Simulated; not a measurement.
# Rh24B12, r2SCAN: a self-consistent calculation at fixed positions

Program: an electronic-structure code (development build), plane waves with its own PAW datasets. The cell is a slab in vacuum. It was generated, and needn't be a real material.

## Input

Lengths are in Å, energies in eV and positions fractional. Keys for the starting density, mixing and convergence are left out.

```yaml
crystal:
  lattice:
    - [5.565021, 0.0, 0.0]
    - [-0.03924, 4.065899, 0.0]
    - [0.0, 0.0, 33.070665]
  atoms:
    - { symbol: Rh, position: [0.189614, 0.216953, 0.12939] }
    - { symbol: Rh, position: [0.273264, 0.178112, 0.360139] }
    - { symbol: Rh, position: [0.257356, 0.107123, 0.59486] }
    - { symbol: Rh, position: [0.335966, 0.764172, 0.016967] }
    - { symbol: Rh, position: [0.35392, 0.759213, 0.251182] }
    - { symbol: Rh, position: [0.42099, 0.673362, 0.481689] }
    - { symbol: Rh, position: [0.682691, 0.233147, 0.224436] }
    - { symbol: Rh, position: [0.767863, 0.162624, 0.44173] }
    - { symbol: Rh, position: [0.749141, 0.135422, 0.671755] }
    - { symbol: Rh, position: [0.825928, 0.727684, 0.096702] }
    - { symbol: Rh, position: [0.879095, 0.741961, 0.330487] }
    - { symbol: Rh, position: [0.924768, 0.592056, 0.55782] }
    - { symbol: Rh, position: [0.023034, 0.230855, 0.045521] }
    - { symbol: Rh, position: [0.065074, 0.216766, 0.272954] }
    - { symbol: Rh, position: [0.069676, 0.112399, 0.499873] }
    - { symbol: Rh, position: [0.506465, 0.720994, 0.160865] }
    - { symbol: Rh, position: [0.574631, 0.681521, 0.388332] }
    - { symbol: Rh, position: [0.581027, 0.656496, 0.616526] }
    - { symbol: Rh, position: [0.513057, 0.260541, 0.066427] }
    - { symbol: Rh, position: [0.582205, 0.143596, 0.297921] }
    - { symbol: Rh, position: [0.639395, 0.24159, 0.525003] }
    - { symbol: Rh, position: [0.043992, 0.697912, 0.185081] }
    - { symbol: Rh, position: [0.019735, 0.71288, 0.409771] }
    - { symbol: Rh, position: [0.029465, 0.618751, 0.639326] }
    - { symbol: B, position: [0.744492, 0.230578, 0.13544] }
    - { symbol: B, position: [0.793043, 0.211704, 0.366862] }
    - { symbol: B, position: [0.819354, 0.132763, 0.600273] }
    - { symbol: B, position: [0.774201, 0.657236, 0.025537] }
    - { symbol: B, position: [0.833777, 0.745509, 0.252012] }
    - { symbol: B, position: [0.845419, 0.643717, 0.480276] }
    - { symbol: B, position: [0.29381, 0.203221, 0.200646] }
    - { symbol: B, position: [0.308881, 0.184446, 0.436014] }
    - { symbol: B, position: [0.329782, 0.14497, 0.666261] }
    - { symbol: B, position: [0.290622, 0.733893, 0.092115] }
    - { symbol: B, position: [0.336158, 0.662755, 0.323153] }
    - { symbol: B, position: [0.389187, 0.618568, 0.544315] }
kpoints:
  mp_grid: { grid: [3, 5, 1], shift: [0.5, 0.5, 0.0] }
magnetization:
  spin_polarized: false
scf:
  occupations: { method: methfessel_paxton, width: 0.05 }
  lower_state_search: "off"
hamiltonian:
  pseudopotentials: { kind: paw }
  xc: r2scan
basis:
  ecutwfc: 500
```

## Result

- Free energy: -155821.0002 eV per cell, -4328.3611 eV per atom (its zero depends on the PAW datasets)
- Energy extrapolated to zero smearing: -155820.9985 eV per cell
- Valence electrons: 444
- k-points at the start of the run: 8
- Spin: not polarised

Electrons near each atom are the smooth valence density's integral over a sphere (radii in Å: Rh 1.40, B 1.15). The spheres may overlap, only waves up to 11 Å⁻¹ are summed, and the values aren't ionic charges.

| Atom | Electrons |
|---|---|
| Rh 1 | 16.11 |
| Rh 2 | 16.11 |
| Rh 3 | 16.04 |
| Rh 4 | 15.91 |
| Rh 5 | 16.18 |
| Rh 6 | 16.23 |
| Rh 7 | 16.21 |
| Rh 8 | 16.22 |
| Rh 9 | 15.97 |
| Rh 10 | 16.10 |
| Rh 11 | 16.19 |
| Rh 12 | 16.19 |
| Rh 13 | 15.99 |
| Rh 14 | 16.11 |
| Rh 15 | 16.16 |
| Rh 16 | 16.01 |
| Rh 17 | 16.17 |
| Rh 18 | 16.08 |
| Rh 19 | 16.06 |
| Rh 20 | 16.25 |
| Rh 21 | 16.34 |
| Rh 22 | 16.00 |
| Rh 23 | 16.11 |
| Rh 24 | 16.03 |
| B 25 | 2.24 |
| B 26 | 2.37 |
| B 27 | 2.36 |
| B 28 | 2.22 |
| B 29 | 2.37 |
| B 30 | 2.43 |
| B 31 | 2.35 |
| B 32 | 2.20 |
| B 33 | 2.13 |
| B 34 | 2.30 |
| B 35 | 2.35 |
| B 36 | 2.49 |

Long-wave Fourier components of the smooth valence density, as its integral over the cell times exp(-iG·r), in electrons:

| h k l | d, Å | Re | Im |
|---|---|---|---|
| 0 0 1 | 33.071 | -96.3 | -142 |
| 0 0 2 | 16.535 | 35.8 | -83.8 |
| 0 0 3 | 11.024 | 19.8 | -0.82 |
| 0 0 4 | 8.268 | -22.2 | -31.9 |
| 0 0 5 | 6.614 | 4.32 | -46.2 |
| 1 0 0 | 5.565 | 4.49 | 10.6 |
| 0 0 6 | 5.512 | 8.10 | -2.97 |
| 1 0 1 | 5.488 | -17.8 | -19.5 |
| 1 0 -1 | 5.488 | 1.19 | -32.9 |
| 1 0 2 | 5.274 | 1.87 | -10.9 |
| 1 0 -2 | 5.274 | 5.13 | 0.39 |
| 1 0 3 | 4.968 | 7.66 | -1.13 |
| 1 0 -3 | 4.968 | -6.70 | 4.67 |
| 0 0 7 | 4.724 | -22.8 | -6.59 |

This state isn't known to be the ground state.
